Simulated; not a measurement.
# Nd2Os2AlC, r2SCAN: a self-consistent calculation at fixed positions

Program: an electronic-structure code (development build), plane waves with its own PAW datasets. The cell is a known structure type with other elements put in, at an estimated volume. It was generated, and needn't be a real material.

## Input

Lengths are in Å, energies in eV and positions fractional. Keys for the starting density, mixing and convergence are left out.

```yaml
crystal:
  lattice:
    - [-2.128645, 3.160858, 4.546018]
    - [4.25729, 0.0, 0.0]
    - [2.128645, 3.160858, -4.546018]
  atoms:
    - { symbol: Nd, position: [0.19023, 0.69023, 0.80977] }
    - { symbol: Nd, position: [0.80977, 0.30977, 0.19023] }
    - { symbol: Os, position: [0.292, 0.0, 0.292] }
    - { symbol: Os, position: [0.708, 0.0, 0.708] }
    - { symbol: Al, position: [0.5, 0.5, 0.5] }
    - { symbol: C, position: [0.0, 0.0, 0.0] }
kpoints:
  mp_grid: { grid: [4, 5, 4], shift: [0.0, 0.0, 0.0] }
magnetization:
  spin_polarized: false
scf:
  occupations: { method: fermi_dirac }
  lower_state_search: standard
hamiltonian:
  pseudopotentials: { kind: paw }
  xc: r2scan
basis:
  ecutwfc: 500
```

## Result

- Free energy: -38274.3520 eV per cell, -6379.0587 eV per atom (its zero depends on the PAW datasets)
- Energy extrapolated to zero smearing: -38274.0029 eV per cell
- Valence electrons: 67
- k-points at the start of the run: 42 (the crystal's symmetry wasn't imposed)
- Spin: not polarised

Electrons near each atom are the smooth valence density's integral over a sphere (radii in Å: Nd 1.40, Os 1.40, Al 1.40, C 1.06). The spheres may overlap, only waves up to 11 Å⁻¹ are summed, and the values aren't ionic charges.

| Atom | Electrons |
|---|---|
| Nd 1 | 11.49 |
| Nd 2 | 11.49 |
| Os 3 | 15.31 |
| Os 4 | 15.31 |
| Al 5 | 2.50 |
| C 6 | 4.23 |

Long-wave Fourier components of the smooth valence density, as its integral over the cell times exp(-iG·r), in electrons:

| h k l | d, Å | Re | Im |
|---|---|---|---|
| 0 0 1 | 5.190 | 2.36 | 0.00 |
| 1 0 0 | 5.190 | 2.38 | 0.00 |
| 1 0 -1 | 4.546 | 15.6 | 0.00 |
| 0 1 0 | 3.856 | 18.1 | 0.00 |
| 1 -1 -1 | 3.856 | 18.1 | 0.00 |
| 0 1 1 | 3.531 | -17.6 | 0.00 |
| 1 -1 0 | 3.531 | -17.6 | 0.00 |
| 1 0 1 | 3.161 | 0.29 | 0.00 |
| 0 1 -1 | 2.789 | 6.88 | 0.00 |
| 1 1 0 | 2.789 | 6.88 | 0.00 |
| 1 -1 -2 | 2.789 | 6.88 | 0.00 |
| 2 -1 -1 | 2.789 | 6.88 | 0.00 |
| 1 0 -2 | 2.733 | -12.8 | 0.00 |
| 2 0 -1 | 2.733 | -12.8 | 0.00 |

This state isn't known to be the ground state.
